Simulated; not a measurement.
# Si4Mo4Co4, PBE: a self-consistent calculation at fixed positions

Program: an electronic-structure code (development build), plane waves with its own PAW datasets. The cell is a known structure type with other elements put in, then strained and with its atoms displaced. It was generated, and needn't be a real material.

## Input

Lengths are in Å, energies in eV and positions fractional. Keys for the starting density, mixing and convergence are left out.

```yaml
crystal:
  lattice:
    - [6.230075, 0.065342, -0.009374]
    - [0.036835, 3.515673, 0.013603]
    - [-0.010808, 0.027821, 7.218848]
  atoms:
    - { symbol: Si, position: [0.772618, 0.252045, 0.585209] }
    - { symbol: Si, position: [0.729494, 0.747134, 0.089328] }
    - { symbol: Si, position: [0.27688, 0.242928, 0.911679] }
    - { symbol: Si, position: [0.230603, 0.749359, 0.410648] }
    - { symbol: Mo, position: [0.023516, 0.244017, 0.180834] }
    - { symbol: Mo, position: [0.474588, 0.750444, 0.666949] }
    - { symbol: Mo, position: [0.516172, 0.252682, 0.329086] }
    - { symbol: Mo, position: [0.976475, 0.741627, 0.825764] }
    - { symbol: Co, position: [0.146528, 0.245543, 0.567824] }
    - { symbol: Co, position: [0.352579, 0.749523, 0.064764] }
    - { symbol: Co, position: [0.654416, 0.243274, 0.929523] }
    - { symbol: Co, position: [0.849855, 0.749651, 0.428773] }
kpoints:
  mp_grid: { grid: [3, 5, 3], shift: [0.5, 0.0, 0.5] }
magnetization:
  spin_polarized: false
scf:
  occupations: { method: cold, width: 0.0162 }
  lower_state_search: "off"
hamiltonian:
  pseudopotentials: { kind: paw }
  xc: pbe
basis:
  ecutwfc: 420
```

## Result

- Free energy: -42875.9170 eV per cell, -3572.9931 eV per atom (its zero depends on the PAW datasets)
- Energy extrapolated to zero smearing: -42875.9167 eV per cell
- Valence electrons: 140
- k-points at the start of the run: 23
- Spin: not polarised

Electrons near each atom are the smooth valence density's integral over a sphere (radii in Å: Si 1.40, Mo 1.40, Co 1.39). The spheres may overlap, only waves up to 11 Å⁻¹ are summed, and the values aren't ionic charges.

| Atom | Electrons |
|---|---|
| Si 1 | 4.27 |
| Si 2 | 4.22 |
| Si 3 | 4.24 |
| Si 4 | 4.32 |
| Mo 5 | 12.57 |
| Mo 6 | 12.61 |
| Mo 7 | 12.62 |
| Mo 8 | 12.58 |
| Co 9 | 17.31 |
| Co 10 | 17.30 |
| Co 11 | 17.27 |
| Co 12 | 17.32 |

Long-wave Fourier components of the smooth valence density, as the integral over the cell of the density times exp(-iG·r), in electrons:

| h k l | d, Å | Re | Im |
|---|---|---|---|
| 0 0 1 | 7.219 | -1.07 | -0.25 |
| 1 0 0 | 6.229 | 0.26 | -0.07 |
| 1 0 -1 | 4.723 | -13.1 | 0.62 |
| 1 0 1 | 4.709 | -13.5 | 0.32 |
| 0 0 2 | 3.609 | 18.3 | 1.30 |
| 0 1 0 | 3.515 | 0.64 | 0.02 |
| 0 1 1 | 3.170 | -4.25 | 0.39 |
| 0 1 -1 | 3.151 | 4.59 | 0.52 |
| 1 0 -2 | 3.127 | 29.5 | -0.76 |
| 1 0 2 | 3.119 | -32.4 | 0.26 |
| 2 0 0 | 3.115 | 10.3 | 1.26 |
| 1 1 0 | 3.089 | -0.12 | -0.67 |
| 1 -1 0 | 3.034 | -0.09 | 0.57 |
| 2 0 -1 | 2.863 | -13.4 | 1.03 |

This state isn't known to be the ground state. Spin polarisation was switched off, and a magnetic state may lie much lower.
